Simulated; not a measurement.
# Cu2O4Cs2, PBEsol: a self-consistent calculation at fixed positions

Program: an electronic-structure code (development build), plane waves with its own PAW datasets. The cell is strained, with displaced atoms. It was generated, and needn't be a real material.

## Input

Lengths are in Å, energies in eV and positions fractional. Keys for the starting density, mixing and convergence are left out.

```yaml
crystal:
  lattice:
    - [5.306903, -0.044899, -0.021592]
    - [2.705877, -6.201745, 0.014633]
    - [0.02246, 0.022654, -5.505875]
  atoms:
    - { symbol: Cu, position: [0.024457, 0.011649, 0.738814] }
    - { symbol: Cu, position: [0.03372, 0.979572, 0.255673] }
    - { symbol: O, position: [0.078623, 0.81841, 0.992247] }
    - { symbol: O, position: [0.908128, 0.203399, 0.490908] }
    - { symbol: O, position: [0.892836, 0.227947, 0.015291] }
    - { symbol: O, position: [0.08493, 0.819723, 0.521697] }
    - { symbol: Cs, position: [0.313608, 0.364501, 0.764772] }
    - { symbol: Cs, position: [0.681438, 0.645441, 0.265474] }
kpoints:
  mp_grid: { grid: [4, 3, 3], shift: [0.0, 0.0, 0.5] }
magnetization:
  spin_polarized: false
scf:
  occupations: { method: fermi_dirac }
  lower_state_search: "off"
hamiltonian:
  pseudopotentials: { kind: paw }
  xc: pbesol
basis:
  ecutwfc: 420
```

## Result

- Free energy: -26589.3226 eV per cell, -3323.6653 eV per atom (its zero depends on the PAW datasets)
- Energy extrapolated to zero smearing: -26589.3108 eV per cell
- Valence electrons: 80
- k-points at the start of the run: 19
- Spin: not polarised

Electrons near each atom are the smooth valence density's integral over a sphere (radii in Å: Cu 1.40, O 0.95, Cs 1.40). The spheres may overlap, only waves up to 11 Å⁻¹ are summed, and the values aren't ionic charges.

| Atom | Electrons |
|---|---|
| Cu 1 | 19.99 |
| Cu 2 | 19.78 |
| O 3 | 5.62 |
| O 4 | 5.57 |
| O 5 | 5.47 |
| O 6 | 5.70 |
| Cs 7 | 6.68 |
| Cs 8 | 6.69 |

Long-wave Fourier components of the smooth valence density, as the integral over the cell of the density times exp(-iG·r), in electrons:

| h k l | d, Å | Re | Im |
|---|---|---|---|
| 0 1 0 | 6.178 | 33.6 | 0.42 |
| 0 0 1 | 5.506 | -1.77 | 0.15 |
| 1 1 0 | 4.906 | 45.2 | -6.02 |
| 1 0 0 | 4.846 | 46.9 | -5.14 |
| 0 1 -1 | 4.128 | -11.6 | -0.86 |
| 0 1 1 | 4.093 | 6.52 | -0.74 |
| 1 1 1 | 3.671 | -8.29 | 0.97 |
| 1 0 1 | 3.657 | 5.96 | 0.53 |
| 1 1 -1 | 3.655 | 4.47 | 1.09 |
| 1 0 -1 | 3.618 | -9.32 | -0.35 |
| 1 2 0 | 3.281 | 29.5 | -2.92 |
| 1 -1 0 | 3.227 | 30.8 | -6.61 |
| 0 2 0 | 3.089 | 12.9 | 4.88 |
| 1 2 -1 | 2.820 | -7.08 | 1.14 |

This state isn't known to be the ground state.
